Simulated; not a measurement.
# Rb2O6C6, RPBE: a self-consistent calculation at fixed positions

Program: an electronic-structure code (development build), plane waves with its own PAW datasets. The cell is disordered. It was generated, and needn't be a real material.

## Input

Lengths are in Å, energies in eV and positions fractional. Keys for the starting density, mixing and convergence are left out.

```yaml
crystal:
  lattice:
    - [6.217402, 0.561906, -1.11697]
    - [0.413226, 5.711539, 0.726882]
    - [-0.110615, 0.320111, 6.418328]
  atoms:
    - { symbol: Rb, position: [0.937241, 0.095263, 0.877452] }
    - { symbol: Rb, position: [0.351705, 0.550636, 0.733312] }
    - { symbol: O, position: [0.730055, 0.511787, 0.098967] }
    - { symbol: O, position: [0.209531, 0.707463, 0.242006] }
    - { symbol: O, position: [0.578885, 0.774545, 0.327674] }
    - { symbol: O, position: [0.329805, 0.201737, 0.300901] }
    - { symbol: O, position: [0.806585, 0.493137, 0.407212] }
    - { symbol: O, position: [0.598221, 0.930294, 0.571351] }
    - { symbol: C, position: [0.85552, 0.641415, 0.70507] }
    - { symbol: C, position: [0.092059, 0.973631, 0.372915] }
    - { symbol: C, position: [0.051286, 0.435932, 0.202167] }
    - { symbol: C, position: [0.30551, 0.082769, 0.603398] }
    - { symbol: C, position: [0.784623, 0.183584, 0.294177] }
    - { symbol: C, position: [0.479668, 0.481955, 0.24447] }
kpoints:
  mp_grid: { grid: [3, 3, 3], shift: [0.5, 0.5, 0.0] }
magnetization:
  spin_polarized: false
scf:
  occupations: { method: fermi_dirac }
  lower_state_search: "off"
hamiltonian:
  pseudopotentials: { kind: paw }
  xc: rpbe
basis:
  ecutwfc: 420
```

## Result

- Free energy: -11432.2451 eV per cell, -816.5889 eV per atom (its zero depends on the PAW datasets)
- Energy extrapolated to zero smearing: -11432.1226 eV per cell
- Valence electrons: 78
- k-points at the start of the run: 14
- Spin: not polarised

Electrons near each atom are the smooth valence density's integral over a sphere (radii in Å: Rb 1.40, O 0.95, C 1.06). The spheres may overlap, only waves up to 11 Å⁻¹ are summed, and the values aren't ionic charges.

| Atom | Electrons |
|---|---|
| Rb 1 | 7.48 |
| Rb 2 | 7.49 |
| O 3 | 5.35 |
| O 4 | 5.35 |
| O 5 | 5.24 |
| O 6 | 5.33 |
| O 7 | 5.27 |
| O 8 | 5.28 |
| C 9 | 2.97 |
| C 10 | 3.09 |
| C 11 | 2.99 |
| C 12 | 3.08 |
| C 13 | 3.01 |
| C 14 | 3.01 |

Long-wave Fourier components of the smooth valence density, as its integral over the cell times exp(-iG·r), in electrons:

| h k l | d, Å | Re | Im |
|---|---|---|---|
| 0 0 1 | 6.178 | -10.7 | -14.6 |
| 1 0 0 | 6.133 | -2.72 | 2.81 |
| 0 1 0 | 5.598 | -6.61 | 3.18 |
| 1 0 -1 | 4.920 | 8.35 | -0.52 |
| 0 1 1 | 4.649 | -6.36 | 2.64 |
| 1 1 0 | 4.548 | 1.06 | -9.58 |
| 1 0 1 | 3.945 | 7.72 | 3.03 |
| 1 -1 0 | 3.817 | 2.85 | 1.93 |
| 0 1 -1 | 3.781 | -5.20 | -10.0 |
| 1 -1 -1 | 3.739 | 10.9 | -2.48 |
| 1 1 1 | 3.672 | 4.51 | 2.77 |
| 1 1 -1 | 3.653 | 17.8 | 0.12 |
| 0 0 2 | 3.089 | -15.7 | 4.06 |
| 2 0 0 | 3.067 | -7.55 | 4.33 |

This state isn't known to be the ground state.
